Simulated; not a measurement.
# Li6P2O8, PBE: a self-consistent calculation at fixed positions

Program: an electronic-structure code (development build), plane waves with its own PAW datasets. The cell matches entry 9012500 of the Crystallography Open Database, at 0.974 times its volume per atom.

## Input

Lengths are in Å, energies in eV and positions fractional. Keys for the starting density, mixing and convergence are left out.

```yaml
crystal:
  lattice:
    - [6.060661, 0.0, 0.0]
    - [0.0, 5.192842, 0.0]
    - [0.0, 0.0, 4.812254]
  atoms:
    - { symbol: Li, position: [0.2481, 0.3277, 0.986] }
    - { symbol: Li, position: [0.2519, 0.6723, 0.486] }
    - { symbol: Li, position: [0.7519, 0.3277, 0.986] }
    - { symbol: Li, position: [0.7481, 0.6723, 0.486] }
    - { symbol: Li, position: [0.5, 0.8428, 0.9893] }
    - { symbol: Li, position: [0.0, 0.1572, 0.4893] }
    - { symbol: P, position: [0.0, 0.8243, 0.0] }
    - { symbol: P, position: [0.5, 0.1757, 0.5] }
    - { symbol: O, position: [0.20777, 0.68676, 0.8961] }
    - { symbol: O, position: [0.29223, 0.31324, 0.3961] }
    - { symbol: O, position: [0.79223, 0.68676, 0.8961] }
    - { symbol: O, position: [0.70777, 0.31324, 0.3961] }
    - { symbol: O, position: [0.0, 0.1052, 0.9004] }
    - { symbol: O, position: [0.5, 0.8948, 0.4004] }
    - { symbol: O, position: [0.5, 0.1814, 0.8172] }
    - { symbol: O, position: [0.0, 0.8186, 0.3172] }
kpoints:
  mp_grid: { grid: [3, 4, 4], shift: [0.0, 0.5, 0.0] }
magnetization:
  spin_polarized: false
scf:
  occupations: { method: fermi_dirac }
  lower_state_search: "off"
hamiltonian:
  pseudopotentials: { kind: paw }
  xc: pbe
basis:
  ecutwfc: 420
```

## Result

- Free energy: -7297.4641 eV per cell, -456.0915 eV per atom (its zero depends on the PAW datasets)
- Energy extrapolated to zero smearing: -7297.4641 eV per cell
- Valence electrons: 76
- k-points at the start of the run: 12
- Spin: not polarised

Electrons near each atom are the smooth valence density's integral over a sphere (radii in Å: Li 1.40, P 1.39, O 0.95). The spheres may overlap, only waves up to 11 Å⁻¹ are summed, and the values aren't ionic charges.

| Atom | Electrons |
|---|---|
| Li 1 | 3.81 |
| Li 2 | 3.81 |
| Li 3 | 3.81 |
| Li 4 | 3.81 |
| Li 5 | 3.51 |
| Li 6 | 3.51 |
| P 7 | 10.02 |
| P 8 | 10.02 |
| O 9 | 5.94 |
| O 10 | 5.94 |
| O 11 | 5.94 |
| O 12 | 5.94 |
| O 13 | 5.94 |
| O 14 | 5.94 |
| O 15 | 5.97 |
| O 16 | 5.97 |

Long-wave Fourier components of the smooth valence density, as its integral over the cell times exp(-iG·r), in electrons:

| h k l | d, Å | Re | Im |
|---|---|---|---|
| 0 1 0 | 5.193 | 5.94 | 0.00 |
| 1 1 0 | 3.943 | 0.00 | 8.79 |
| 1 -1 0 | 3.943 | 0.00 | -8.79 |
| 1 0 1 | 3.769 | 8.83 | -0.36 |
| 1 0 -1 | 3.769 | 8.83 | 0.36 |
| 0 1 1 | 3.530 | 1.14 | 5.77 |
| 0 1 -1 | 3.530 | -1.14 | 5.77 |
| 1 1 1 | 3.050 | 2.10 | -0.58 |
| 1 1 -1 | 3.050 | 2.10 | 0.58 |
| 1 -1 1 | 3.050 | 2.10 | -0.58 |
| 1 -1 -1 | 3.050 | 2.10 | 0.58 |
| 2 0 0 | 3.030 | 1.67 | 0.00 |
| 2 1 0 | 2.617 | 21.8 | 0.00 |
| 2 -1 0 | 2.617 | 21.8 | 0.00 |

This state isn't known to be the ground state.
